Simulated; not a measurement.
# F6KVCs2, PBEsol: a self-consistent calculation at fixed positions

Program: an electronic-structure code (development build), plane waves with its own PAW datasets. The cell is strained, with displaced atoms. It was generated, and needn't be a real material.

## Input

Lengths are in Å, energies in eV and positions fractional. Keys for the starting density, mixing and convergence are left out.

```yaml
crystal:
  lattice:
    - [0.026964, 4.401236, 4.419981]
    - [4.531414, -0.037257, 4.484202]
    - [4.529421, 4.463463, -0.035264]
  atoms:
    - { symbol: F, position: [0.780478, 0.226759, 0.22347] }
    - { symbol: F, position: [0.215283, 0.784054, 0.205249] }
    - { symbol: F, position: [0.222966, 0.790208, 0.783717] }
    - { symbol: F, position: [0.779809, 0.199939, 0.800464] }
    - { symbol: F, position: [0.21312, 0.214299, 0.779878] }
    - { symbol: F, position: [0.785918, 0.821273, 0.19993] }
    - { symbol: K, position: [0.504521, 0.49467, 0.491867] }
    - { symbol: V, position: [0.999233, 0.990931, 0.007372] }
    - { symbol: Cs, position: [0.266656, 0.26661, 0.243778] }
    - { symbol: Cs, position: [0.772386, 0.750901, 0.736768] }
kpoints:
  mp_grid: { grid: [4, 4, 4], shift: [0.0, 0.5, 0.5] }
magnetization:
  spin_polarized: false
scf:
  occupations: { method: gaussian, width: 0.0475 }
  lower_state_search: "off"
hamiltonian:
  pseudopotentials: { kind: paw }
  xc: pbesol
basis:
  ecutwfc: 420
```

## Result

- Free energy: -20386.2284 eV per cell, -2038.6228 eV per atom (its zero depends on the PAW datasets)
- Energy extrapolated to zero smearing: -20386.2046 eV per cell
- Valence electrons: 82
- k-points at the start of the run: 32
- Spin: not polarised

Electrons near each atom are the smooth valence density's integral over a sphere (radii in Å: F 0.96, K 1.40, V 1.40, Cs 1.40). The spheres may overlap, only waves up to 11 Å⁻¹ are summed, and the values aren't ionic charges.

| Atom | Electrons |
|---|---|
| F 1 | 6.69 |
| F 2 | 6.74 |
| F 3 | 6.71 |
| F 4 | 6.72 |
| F 5 | 6.71 |
| F 6 | 6.79 |
| K 7 | 7.90 |
| V 8 | 13.80 |
| Cs 9 | 6.69 |
| Cs 10 | 6.69 |

Long-wave Fourier components of the smooth valence density, as its integral over the cell times exp(-iG·r), in electrons:

| h k l | d, Å | Re | Im |
|---|---|---|---|
| 0 1 0 | 5.212 | 13.4 | -0.15 |
| 0 0 1 | 5.209 | 13.0 | -0.73 |
| 1 1 1 | 5.153 | 14.1 | -0.64 |
| 1 0 0 | 5.112 | 11.8 | 0.22 |
| 0 1 1 | 4.517 | 19.9 | 1.31 |
| 1 1 0 | 4.469 | 21.2 | 3.70 |
| 1 0 1 | 4.450 | 20.6 | 0.83 |
| 0 1 -1 | 3.189 | 13.0 | 0.64 |
| 1 2 1 | 3.187 | 12.5 | 3.94 |
| 1 1 2 | 3.179 | 11.6 | 1.00 |
| 1 0 -1 | 3.166 | 11.0 | -0.34 |
| 1 -1 0 | 3.161 | 10.9 | -0.02 |
| 2 1 1 | 3.119 | 11.4 | -2.55 |
| 0 2 1 | 2.724 | 4.49 | 0.22 |

This state isn't known to be the ground state.
